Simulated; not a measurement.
# K5Ga2F12, a composed functional: a self-consistent calculation at fixed positions

Program: an electronic-structure code (development build), plane waves with its own PAW datasets. The cell is a crystal's, with a point defect. It was generated, and needn't be a real material.

## Input

Lengths are in Å, energies in eV and positions fractional. Keys for the starting density, mixing and convergence are left out.

```yaml
crystal:
  lattice:
    - [-4.195253, -0.038573, 4.208759]
    - [4.177273, -0.04331, 4.190779]
    - [-0.004737, 8.327359, -0.081882]
  atoms:
    - { symbol: K, position: [0.019021, 0.503413, 0.253597] }
    - { symbol: K, position: [0.495447, 0.990345, 0.755055] }
    - { symbol: K, position: [0.995234, 0.507669, 0.743877] }
    - { symbol: K, position: [0.505923, 0.991167, 0.24488] }
    - { symbol: K, position: [0.489751, 0.504688, 0.494317] }
    - { symbol: Ga, position: [0.989958, 0.008003, 0.502565] }
    - { symbol: Ga, position: [0.5024, 0.478832, 0.015709] }
    - { symbol: F, position: [0.207179, 0.800976, 0.508944] }
    - { symbol: F, position: [0.689858, 0.283821, 0.994301] }
    - { symbol: F, position: [0.007828, 0.991989, 0.302417] }
    - { symbol: F, position: [0.496712, 0.515199, 0.814995] }
    - { symbol: F, position: [0.285931, 0.701778, 0.997347] }
    - { symbol: F, position: [0.786798, 0.212488, 0.492717] }
    - { symbol: F, position: [0.995611, 0.99737, 0.708436] }
    - { symbol: F, position: [0.48847, 0.490883, 0.217178] }
    - { symbol: F, position: [0.27721, 0.281071, 0.998865] }
    - { symbol: F, position: [0.799261, 0.78367, 0.491645] }
    - { symbol: F, position: [0.211115, 0.22542, 0.488958] }
    - { symbol: F, position: [0.718292, 0.706949, 0.98419] }
kpoints:
  mp_grid: { grid: [3, 3, 2], shift: [0.5, 0.0, 0.5] }
magnetization:
  spin_polarized: false
scf:
  occupations: { method: gaussian, width: 0.0215 }
  lower_state_search: "off"
hamiltonian:
  pseudopotentials: { kind: paw }
  xc: { exchange: { pbe: 0.5, slater: 0.5 }, correlation: vwn5 }
basis:
  ecutwfc: 420
```

## Result

- Free energy: -24843.8793 eV per cell, -1307.5726 eV per atom (its zero depends on the PAW datasets)
- Energy extrapolated to zero smearing: -24843.8725 eV per cell
- Valence electrons: 155
- k-points at the start of the run: 9
- Spin: not polarised

Electrons near each atom are the smooth valence density's integral over a sphere (radii in Å: K 1.40, Ga 1.40, F 0.96). The spheres may overlap, only waves up to 11 Å⁻¹ are summed, and the values aren't ionic charges.

| Atom | Electrons |
|---|---|
| K 1 | 7.80 |
| K 2 | 7.79 |
| K 3 | 7.79 |
| K 4 | 7.79 |
| K 5 | 8.01 |
| Ga 6 | 15.84 |
| Ga 7 | 16.03 |
| F 8 | 6.79 |
| F 9 | 6.86 |
| F 10 | 6.80 |
| F 11 | 6.80 |
| F 12 | 6.69 |
| F 13 | 6.82 |
| F 14 | 6.77 |
| F 15 | 6.84 |
| F 16 | 6.73 |
| F 17 | 6.80 |
| F 18 | 6.76 |
| F 19 | 6.66 |

Long-wave Fourier components of the smooth valence density, as its integral over the cell times exp(-iG·r), in electrons:

| h k l | d, Å | Re | Im |
|---|---|---|---|
| 0 0 1 | 8.326 | -7.94 | -1.22 |
| 1 0 0 | 5.942 | -6.80 | -1.40 |
| 0 1 0 | 5.917 | -7.59 | -0.28 |
| 1 0 -1 | 4.867 | -34.4 | -2.06 |
| 0 1 -1 | 4.857 | -31.1 | -2.83 |
| 1 0 1 | 4.807 | -37.5 | 1.14 |
| 0 1 1 | 4.790 | -35.6 | 0.52 |
| 1 1 0 | 4.199 | 28.8 | 3.85 |
| 1 -1 0 | 4.186 | 30.0 | 0.10 |
| 0 0 2 | 4.163 | 30.9 | 4.06 |
| 1 1 -1 | 3.779 | -8.76 | 2.05 |
| 1 -1 1 | 3.742 | -5.25 | -4.27 |
| 1 -1 -1 | 3.738 | -6.28 | -0.80 |
| 1 1 1 | 3.720 | -3.82 | 0.41 |

This state isn't known to be the ground state.
